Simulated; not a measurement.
# S2Be2Cu2, PBE with spin-orbit coupling: a self-consistent calculation at fixed positions

Program: an electronic-structure code (development build), plane waves with its own PAW datasets. The cell is a known structure type with other elements put in, at an estimated volume. It was generated, and needn't be a real material.

## Input

Lengths are in Å, energies in eV and positions fractional. Keys for the starting density, mixing and convergence are left out.

```yaml
crystal:
  lattice:
    - [3.58437051, 0.0, 0.0]
    - [0.0, 3.58437051, 0.0]
    - [0.0, 0.0, 5.96229486]
  atoms:
    - { symbol: S, position: [0.25, 0.25, 0.723] }
    - { symbol: S, position: [0.75, 0.75, 0.277] }
    - { symbol: Be, position: [0.25, 0.25, 0.151] }
    - { symbol: Be, position: [0.75, 0.75, 0.849] }
    - { symbol: Cu, position: [0.75, 0.25, 0.5], spin: 1, spin_axis: [1.0, 0.0, 0.0] }
    - { symbol: Cu, position: [0.25, 0.75, 0.5], spin: 1, spin_axis: [1.0, 0.0, 0.0] }
kpoints:
  mp_grid: { grid: [5, 5, 3], shift: [0.0, 0.0, 0.0] }
magnetization:
  noncollinear: true
  spin_orbit: true
scf:
  occupations: { method: fermi_dirac, width: 0.0122 }
hamiltonian:
  pseudopotentials: { kind: paw_fr }
  xc: pbe
basis:
  ecutwfc: 420
```

## Result

- Free energy: -15237.1544 eV per cell, -2539.5257 eV per atom (its zero depends on the PAW datasets)
- Energy extrapolated to zero smearing: -15237.1539 eV per cell
- Valence electrons: 54
- k-points at the start of the run: 18
- Spin: spinor wavefunctions, with every site's spin moment under 0.01 μB

Electrons near each atom are the smooth valence density's integral over a sphere (radii in Å: S 1.32, Be 1.31, Cu 1.40). The spheres may overlap, only waves up to 11 Å⁻¹ are summed, and the values aren't ionic charges.

| Atom | Electrons |
|---|---|
| S 1 | 5.65 |
| S 2 | 5.65 |
| Be 3 | 1.38 |
| Be 4 | 1.38 |
| Cu 5 | 19.41 |
| Cu 6 | 19.41 |

Long-wave Fourier components of the smooth valence density, as its integral over the cell times exp(-iG·r), in electrons:

| h k l | d, Å | Re | Im |
|---|---|---|---|
| 0 0 1 | 5.962 | -35.1 | 0.00 |
| 0 1 1 | 3.072 | 4.52 | 0.00 |
| 0 1 -1 | 3.072 | -4.52 | 0.00 |
| 1 0 1 | 3.072 | 4.52 | 0.00 |
| 1 0 -1 | 3.072 | -4.52 | 0.00 |
| 0 0 2 | 2.981 | 23.8 | 0.00 |
| 1 1 0 | 2.534 | 22.6 | 0.00 |
| 1 -1 0 | 2.534 | -22.6 | 0.00 |
| 1 1 1 | 2.333 | -25.0 | 0.00 |
| 1 1 -1 | 2.333 | -25.0 | 0.00 |
| 1 -1 1 | 2.333 | 25.0 | 0.00 |
| 1 -1 -1 | 2.333 | 25.0 | 0.00 |
| 0 1 2 | 2.292 | -1.02 | 0.00 |
| 0 1 -2 | 2.292 | 1.02 | 0.00 |

This state isn't known to be the ground state.
